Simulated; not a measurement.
# Si4Ta4Ir4, a composed functional: a self-consistent calculation at fixed positions

Program: an electronic-structure code (development build), plane waves with its own PAW datasets. The cell is a slab in vacuum. It was generated, and needn't be a real material.

## Input

Lengths are in Å, energies in eV and positions fractional. Keys for the starting density, mixing and convergence are left out.

```yaml
crystal:
  lattice:
    - [7.347255, 0.0, 0.0]
    - [-0.039015, -3.756704, 0.0]
    - [0.0, 0.0, 17.850707]
  atoms:
    - { symbol: Si, position: [0.376407, 0.245436, 0.136735] }
    - { symbol: Si, position: [0.87666, 0.679347, 0.160792] }
    - { symbol: Si, position: [0.116768, 0.143059, 0.308902] }
    - { symbol: Si, position: [0.59159, 0.622922, 0.344243] }
    - { symbol: Ta, position: [0.709835, 0.177028, 0.241419] }
    - { symbol: Ta, position: [0.147294, 0.769118, 0.082046] }
    - { symbol: Ta, position: [0.833642, 0.17501, 0.056603] }
    - { symbol: Ta, position: [0.325033, 0.724117, 0.247381] }
    - { symbol: Ir, position: [0.449421, 0.265743, 0.019641], spin: 1.0 }
    - { symbol: Ir, position: [0.908885, 0.691383, 0.285576], spin: 1.0 }
    - { symbol: Ir, position: [0.060456, 0.172034, 0.197674], spin: 1.0 }
    - { symbol: Ir, position: [0.550956, 0.67956, 0.142399], spin: 1.0 }
kpoints:
  mp_grid: { grid: [3, 5, 1], shift: [0.0, 0.0, 0.0] }
magnetization:
  spin_polarized: true
scf:
  occupations: { method: fermi_dirac, width: 0.0412 }
hamiltonian:
  pseudopotentials: { kind: paw }
  xc:
    exchange: { pbe: { weight: 1.0, kappa: 1.015, mu: 0.1668 } }
    correlation: lda
basis:
  ecutwfc: 420
```

## Result

- Free energy: -90124.5570 eV per cell, -7510.3797 eV per atom (its zero depends on the PAW datasets)
- Energy extrapolated to zero smearing: -90124.5239 eV per cell
- Valence electrons: 136
- k-points at the start of the run: 8
- Spin: collinear, with every site's spin moment under 0.01 μB

Electrons near each atom are the smooth valence density's integral over a sphere (radii in Å: Si 1.40, Ta 1.40, Ir 1.40). The spheres may overlap, only waves up to 11 Å⁻¹ are summed, and the values aren't ionic charges.

| Atom | Electrons |
|---|---|
| Si 1 | 4.91 |
| Si 2 | 4.68 |
| Si 3 | 4.45 |
| Si 4 | 3.22 |
| Ta 5 | 11.48 |
| Ta 6 | 11.22 |
| Ta 7 | 10.98 |
| Ta 8 | 11.34 |
| Ir 9 | 15.91 |
| Ir 10 | 16.62 |
| Ir 11 | 16.86 |
| Ir 12 | 16.56 |

Long-wave Fourier components of the smooth valence density, as its integral over the cell times exp(-iG·r), in electrons:

| h k l | d, Å | Re | Im |
|---|---|---|---|
| 0 0 1 | 17.851 | 53.6 | -96.2 |
| 0 0 2 | 8.925 | -29.4 | -42.9 |
| 1 0 0 | 7.347 | 2.19 | 3.84 |
| 1 0 1 | 6.794 | -5.09 | -14.5 |
| 1 0 -1 | 6.794 | -15.8 | 6.17 |
| 0 0 3 | 5.950 | 0.52 | 7.71 |
| 1 0 2 | 5.672 | -22.7 | -1.43 |
| 1 0 -2 | 5.672 | -14.5 | -11.0 |
| 1 0 3 | 4.624 | -4.90 | 14.5 |
| 1 0 -3 | 4.624 | 1.84 | -8.12 |
| 0 0 4 | 4.463 | 21.5 | -14.5 |
| 1 0 4 | 3.814 | 8.47 | -4.76 |
| 1 0 -4 | 3.814 | -1.38 | 5.66 |
| 0 1 0 | 3.757 | 1.17 | 0.98 |

This state isn't known to be the ground state.
